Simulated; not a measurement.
# HgC4F6Co, r2SCAN: a self-consistent calculation at fixed positions

Program: an electronic-structure code (development build), plane waves with its own PAW datasets. The cell is a crystal's, with a point defect. It was generated, and needn't be a real material.

## Input

Lengths are in Å, energies in eV and positions fractional. Keys for the starting density, mixing and convergence are left out.

```yaml
crystal:
  lattice:
    - [5.286219, -0.011621, -0.079133]
    - [-1.817018, 5.944735, -0.096659]
    - [-2.339718, -2.654764, 5.88191]
  atoms:
    - { symbol: Hg, position: [0.003115, 0.991791, 0.001788] }
    - { symbol: C, position: [0.208041, 0.128346, 0.80968] }
    - { symbol: C, position: [0.788761, 0.862779, 0.197411] }
    - { symbol: F, position: [0.393919, 0.018789, 0.736554] }
    - { symbol: F, position: [0.623692, 0.975737, 0.258112] }
    - { symbol: C, position: [0.190038, 0.32277, 0.74173] }
    - { symbol: C, position: [0.81546, 0.686513, 0.260942] }
    - { symbol: F, position: [0.340317, 0.420469, 0.630467] }
    - { symbol: F, position: [0.680991, 0.599253, 0.381405] }
    - { symbol: F, position: [0.037338, 0.474675, 0.786935] }
    - { symbol: F, position: [0.960426, 0.531101, 0.212856] }
    - { symbol: Co, position: [0.345772, 0.850099, 0.395878] }
kpoints:
  mp_grid: { grid: [4, 4, 3], shift: [0.0, 0.5, 0.5] }
magnetization:
  spin_polarized: false
scf:
  occupations: { method: cold, width: 0.2515 }
  lower_state_search: "off"
hamiltonian:
  pseudopotentials: { kind: paw }
  xc: r2scan
total_charge: 1
basis:
  ecutwfc: 500
```

## Result

- Free energy: -24814.2757 eV per cell, -2067.8563 eV per atom (its zero depends on the PAW datasets)
- Energy extrapolated to zero smearing: -24814.2295 eV per cell
- Valence electrons: 94
- k-points at the start of the run: 24
- Spin: not polarised

Electrons near each atom are the smooth valence density's integral over a sphere (radii in Å: Hg 1.40, C 1.06, F 0.96, Co 1.39). The spheres may overlap, only waves up to 11 Å⁻¹ are summed, and the values aren't ionic charges.

| Atom | Electrons |
|---|---|
| Hg 1 | 18.52 |
| C 2 | 4.06 |
| C 3 | 4.63 |
| F 4 | 6.73 |
| F 5 | 6.83 |
| C 6 | 4.48 |
| C 7 | 4.87 |
| F 8 | 6.75 |
| F 9 | 6.78 |
| F 10 | 6.72 |
| F 11 | 6.77 |
| Co 12 | 16.08 |

Long-wave Fourier components of the smooth valence density, as its integral over the cell times exp(-iG·r), in electrons:

| h k l | d, Å | Re | Im |
|---|---|---|---|
| 0 0 1 | 5.790 | -0.07 | -9.14 |
| 0 1 0 | 5.356 | 16.7 | 14.4 |
| 0 1 -1 | 5.215 | -11.0 | -3.17 |
| 1 0 -1 | 4.796 | 8.30 | 5.01 |
| 1 -1 0 | 4.537 | 2.20 | -1.45 |
| 1 0 0 | 4.444 | 8.19 | -11.3 |
| 1 -1 -1 | 3.797 | 19.3 | -8.09 |
| 1 1 -1 | 3.384 | 14.1 | 12.5 |
| 1 -1 1 | 3.381 | 15.1 | 6.76 |
| 0 1 1 | 3.286 | 33.4 | -13.8 |
| 1 0 -2 | 3.228 | 3.77 | 3.34 |
| 0 1 -2 | 3.189 | 26.6 | -3.99 |
| 1 1 -2 | 2.990 | 14.1 | -6.85 |
| 0 2 -1 | 2.969 | 12.8 | -11.6 |

This state isn't known to be the ground state.
